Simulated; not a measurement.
# Sr, a composed functional: a self-consistent calculation at fixed positions

Program: an electronic-structure code (development build), plane waves with its own PAW datasets. The system is an isolated atom, molecule or cluster in a periodic box.

## Input

Lengths are in Å, energies in eV and positions fractional. Keys for the starting density, mixing and convergence are left out.

```yaml
crystal:
  lattice:
    - [11.507005, 0.0, 0.0]
    - [0.0, 10.169075, 0.0]
    - [0.0, 0.0, 9.754938]
  atoms:
    - { symbol: Sr, position: [0.83005, 0.732858, 0.685979] }
kpoints:
  mp_grid: { grid: [1, 1, 1], shift: [0.0, 0.0, 0.0] }
magnetization:
  spin_polarized: false
scf:
  occupations: { method: fermi_dirac }
  lower_state_search: "off"
hamiltonian:
  pseudopotentials: { kind: paw }
  xc: { exchange: { slater: 0.53, rpbe: 0.47 }, correlation: pbe }
basis:
  ecutwfc: 420
```

## Result

- Free energy: -3469.6773 eV per cell, -3469.6773 eV per atom (its zero depends on the PAW datasets)
- Energy extrapolated to zero smearing: -3469.6772 eV per cell
- Valence electrons: 10
- k-points at the start of the run: 1
- Spin: not polarised

Electrons near each atom are the smooth valence density's integral over a sphere (radii in Å: Sr 1.40). The spheres may overlap, only waves up to 11 Å⁻¹ are summed, and the values aren't ionic charges.

| Atom | Electrons |
|---|---|
| Sr 1 | 7.86 |

Long-wave Fourier components of the smooth valence density, as its integral over the cell times exp(-iG·r), in electrons:

| h k l | d, Å | Re | Im |
|---|---|---|---|
| 1 0 0 | 11.507 | 4.43 | 8.05 |
| 0 1 0 | 10.169 | -0.96 | 8.92 |
| 0 0 1 | 9.755 | -3.48 | 8.18 |
| 1 1 0 | 7.620 | -7.70 | 3.21 |
| 1 -1 0 | 7.620 | 6.83 | -4.78 |
| 1 0 1 | 7.441 | -8.23 | 0.83 |
| 1 0 -1 | 7.441 | 5.11 | -6.51 |
| 0 1 1 | 7.040 | -7.08 | -3.96 |
| 0 1 -1 | 7.040 | 7.76 | -2.35 |
| 1 1 1 | 6.005 | 0.05 | -7.61 |
| 1 1 -1 | 6.005 | 5.45 | 5.31 |
| 1 -1 1 | 6.005 | 1.57 | 7.45 |
| 1 -1 -1 | 6.005 | -6.45 | -4.03 |
| 2 0 0 | 5.753 | -4.00 | 6.32 |

This state isn't known to be the ground state.
